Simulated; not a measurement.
# C2B3Li4, a composed functional: a self-consistent calculation at fixed positions

Program: an electronic-structure code (development build), plane waves with its own PAW datasets. The cell is a crystal's, with a point defect. It was generated, and needn't be a real material.

## Input

Lengths are in Å, energies in eV and positions fractional. Keys for the starting density, mixing and convergence are left out.

```yaml
crystal:
  lattice:
    - [4.173314, -0.00224, 0.003004]
    - [-0.00224, 4.141794, 0.031334]
    - [0.005158, 0.053793, 7.09125]
  atoms:
    - { symbol: C, position: [0.992763, 0.503262, 0.203251] }
    - { symbol: C, position: [0.46546, 0.968373, 0.752388] }
    - { symbol: B, position: [0.520171, 0.797031, 0.928945] }
    - { symbol: B, position: [0.746146, 0.529408, 0.049328] }
    - { symbol: B, position: [0.553929, 0.257273, 0.960331] }
    - { symbol: Li, position: [0.010544, 0.002886, 0.479345] }
    - { symbol: Li, position: [0.515091, 0.464, 0.497271] }
    - { symbol: Li, position: [0.513856, 0.043325, 0.214922] }
    - { symbol: Li, position: [0.972402, 0.510488, 0.764565] }
kpoints:
  mp_grid: { grid: [4, 4, 3], shift: [0.0, 0.0, 0.5] }
magnetization:
  spin_polarized: false
scf:
  occupations: { method: cold, width: 0.2322 }
  lower_state_search: "off"
hamiltonian:
  pseudopotentials: { kind: paw }
  xc:
    exchange: { pbe: { weight: 1.0, kappa: 1.206, mu: 0.2273 } }
    correlation: { pbe: { weight: 1.0, beta: 0.0778 } }
total_charge: 2
basis:
  ecutwfc: 420
```

## Result

- Free energy: -1794.2363 eV per cell, -199.3596 eV per atom (its zero depends on the PAW datasets)
- Energy extrapolated to zero smearing: -1794.2282 eV per cell
- Valence electrons: 27
- k-points at the start of the run: 26
- Spin: not polarised

Electrons near each atom are the smooth valence density's integral over a sphere (radii in Å: C 1.06, B 1.15, Li 1.40). The spheres may overlap, only waves up to 11 Å⁻¹ are summed, and the values aren't ionic charges.

| Atom | Electrons |
|---|---|
| C 1 | 3.37 |
| C 2 | 3.62 |
| B 3 | 3.25 |
| B 4 | 3.58 |
| B 5 | 2.75 |
| Li 6 | 2.27 |
| Li 7 | 2.26 |
| Li 8 | 2.69 |
| Li 9 | 2.44 |

Long-wave Fourier components of the smooth valence density, as its integral over the cell times exp(-iG·r), in electrons:

| h k l | d, Å | Re | Im |
|---|---|---|---|
| 0 0 1 | 7.091 | 4.20 | 0.79 |
| 1 0 0 | 4.173 | -3.81 | 2.99 |
| 0 1 0 | 4.141 | -1.44 | 0.00 |
| 0 1 1 | 3.600 | -3.21 | 2.72 |
| 1 0 1 | 3.599 | -1.68 | -0.16 |
| 1 0 -1 | 3.594 | -3.33 | 5.30 |
| 0 1 -1 | 3.553 | -0.37 | -1.54 |
| 0 0 2 | 3.545 | -1.09 | -0.33 |
| 1 -1 0 | 2.941 | -4.78 | -2.87 |
| 1 1 0 | 2.938 | -4.44 | -1.84 |
| 1 -1 -1 | 2.726 | -4.19 | -0.06 |
| 1 1 1 | 2.726 | -3.24 | -1.54 |
| 0 1 2 | 2.714 | -1.37 | 0.53 |
| 1 -1 1 | 2.708 | -5.27 | -1.28 |

This state isn't known to be the ground state.
